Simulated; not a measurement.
# Ni4Pr2, PBE: a self-consistent calculation at fixed positions

Program: an electronic-structure code (development build), plane waves with its own PAW datasets. The cell matches entry 1521762 of the Crystallography Open Database, at 0.980 times its volume per atom.

## Input

Lengths are in Å, energies in eV and positions fractional. Keys for the starting density, mixing and convergence are left out.

```yaml
crystal:
  lattice:
    - [0.0, 3.611101, 3.611101]
    - [3.611101, 0.0, 3.611101]
    - [3.611101, 3.611101, 0.0]
  atoms:
    - { symbol: Ni, position: [0.625, 0.625, 0.625] }
    - { symbol: Ni, position: [0.125, 0.625, 0.625] }
    - { symbol: Ni, position: [0.625, 0.625, 0.125] }
    - { symbol: Ni, position: [0.625, 0.125, 0.625] }
    - { symbol: Pr, position: [0.0, 0.0, 0.0] }
    - { symbol: Pr, position: [0.25, 0.25, 0.25] }
kpoints:
  mp_grid: { grid: [4, 4, 4], shift: [0.0, 0.0, 0.0] }
magnetization:
  spin_polarized: false
scf:
  occupations: { method: fermi_dirac }
  lower_state_search: "off"
hamiltonian:
  pseudopotentials: { kind: paw }
  xc: pbe
basis:
  ecutwfc: 420
```

## Result

- Free energy: -37229.7120 eV per cell, -6204.9520 eV per atom (its zero depends on the PAW datasets)
- Energy extrapolated to zero smearing: -37229.3453 eV per cell
- Valence electrons: 98
- k-points at the start of the run: 8
- Spin: not polarised

Electrons near each atom are the smooth valence density's integral over a sphere (radii in Å: Ni 1.38, Pr 1.40). The spheres may overlap, only waves up to 11 Å⁻¹ are summed, and the values aren't ionic charges.

| Atom | Electrons |
|---|---|
| Ni 1 | 17.73 |
| Ni 2 | 17.73 |
| Ni 3 | 17.73 |
| Ni 4 | 17.73 |
| Pr 5 | 10.64 |
| Pr 6 | 10.64 |

Long-wave Fourier components of the smooth valence density, as its integral over the cell times exp(-iG·r), in electrons:

| h k l | d, Å | Re | Im |
|---|---|---|---|
| 0 0 1 | 4.170 | -13.7 | 13.7 |
| 0 1 0 | 4.170 | -13.7 | 13.7 |
| 1 0 0 | 4.170 | -13.7 | 13.7 |
| 1 1 1 | 4.170 | -13.7 | -13.7 |
| 0 1 -1 | 2.553 | 8.49 | 0.00 |
| 1 0 -1 | 2.553 | 8.49 | 0.00 |
| 1 1 2 | 2.553 | 8.49 | 0.00 |
| 1 2 1 | 2.553 | 8.49 | 0.00 |
| 1 -1 0 | 2.553 | 8.49 | 0.00 |
| 2 1 1 | 2.553 | 8.49 | 0.00 |
| 0 1 2 | 2.178 | 18.8 | 18.8 |
| 0 2 1 | 2.178 | 18.8 | 18.8 |
| 1 0 2 | 2.178 | 18.8 | 18.8 |
| 1 2 2 | 2.178 | 18.8 | -18.8 |

This state isn't known to be the ground state.
